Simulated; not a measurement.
# I2Na2O4H7, a composed functional: a self-consistent calculation at fixed positions

Program: an electronic-structure code (development build), plane waves with its own PAW datasets. The cell is a crystal's, with a point defect. It was generated, and needn't be a real material.

## Input

Lengths are in Å, energies in eV and positions fractional. Keys for the starting density, mixing and convergence are left out.

```yaml
crystal:
  lattice:
    - [5.944124, 0.010663, -0.007594]
    - [-2.947512, 6.459906, -0.007068]
    - [-1.049784, -3.111715, 6.303024]
  atoms:
    - { symbol: I, position: [0.137989, 0.878556, 0.223306] }
    - { symbol: I, position: [0.863665, 0.126176, 0.782424] }
    - { symbol: Na, position: [0.820258, 0.641499, 0.487319] }
    - { symbol: Na, position: [0.179016, 0.360202, 0.52182] }
    - { symbol: O, position: [0.380221, 0.506598, 0.288906] }
    - { symbol: O, position: [0.61533, 0.486637, 0.710632] }
    - { symbol: O, position: [0.219677, 0.7253, 0.713696] }
    - { symbol: O, position: [0.779105, 0.281779, 0.288571] }
    - { symbol: H, position: [0.381009, 0.845025, 0.729149] }
    - { symbol: H, position: [0.208523, 0.742677, 0.848354] }
    - { symbol: H, position: [0.785385, 0.256059, 0.144782] }
    - { symbol: H, position: [0.280877, 0.382129, 0.155787] }
    - { symbol: H, position: [0.728681, 0.62103, 0.842715] }
    - { symbol: H, position: [0.354671, 0.636237, 0.286224] }
    - { symbol: H, position: [0.650684, 0.367039, 0.719199] }
kpoints:
  mp_grid: { grid: [4, 3, 3], shift: [0.5, 0.0, 0.0] }
magnetization:
  spin_polarized: false
scf:
  occupations: { method: fermi_dirac }
  lower_state_search: "off"
hamiltonian:
  pseudopotentials: { kind: paw }
  xc:
    exchange: { pbe: { weight: 1.0, kappa: 0.654, mu: 0.2616 } }
    correlation: pbesol
basis:
  ecutwfc: 420
```

## Result

- Free energy: -20494.8790 eV per cell, -1366.3253 eV per atom (its zero depends on the PAW datasets)
- Energy extrapolated to zero smearing: -20494.7673 eV per cell
- Valence electrons: 83
- k-points at the start of the run: 18
- Spin: not polarised

Electrons near each atom are the smooth valence density's integral over a sphere (radii in Å: I 1.40, Na 1.40, O 0.95, H 0.66). The spheres may overlap, only waves up to 11 Å⁻¹ are summed, and the values aren't ionic charges.

| Atom | Electrons |
|---|---|
| I 1 | 15.04 |
| I 2 | 15.10 |
| Na 3 | 8.34 |
| Na 4 | 8.33 |
| O 5 | 6.01 |
| O 6 | 6.00 |
| O 7 | 6.06 |
| O 8 | 5.65 |
| H 9 | 1.12 |
| H 10 | 1.12 |
| H 11 | 1.02 |
| H 12 | 1.16 |
| H 13 | 1.07 |
| H 14 | 0.97 |
| H 15 | 1.03 |

Long-wave Fourier components of the smooth valence density, as its integral over the cell times exp(-iG·r), in electrons:

| h k l | d, Å | Re | Im |
|---|---|---|---|
| 0 0 1 | 6.296 | -14.8 | 1.11 |
| 0 1 0 | 5.793 | -4.53 | 0.08 |
| 0 1 -1 | 5.710 | 7.10 | -0.54 |
| 1 -1 0 | 5.381 | 0.00 | -0.15 |
| 1 0 0 | 5.094 | 17.5 | -0.53 |
| 1 0 -1 | 4.839 | 14.6 | 0.55 |
| 1 -1 1 | 4.208 | -23.1 | -0.24 |
| 1 -1 -1 | 3.982 | 10.6 | 1.17 |
| 0 1 1 | 3.550 | 21.4 | -0.39 |
| 1 1 -1 | 3.493 | 12.4 | 0.06 |
| 0 1 -2 | 3.492 | -18.6 | -0.98 |
| 1 0 1 | 3.434 | -14.6 | 0.12 |
| 1 -2 1 | 3.376 | -21.7 | -0.89 |
| 1 -2 0 | 3.331 | -35.2 | 0.23 |

This state isn't known to be the ground state.
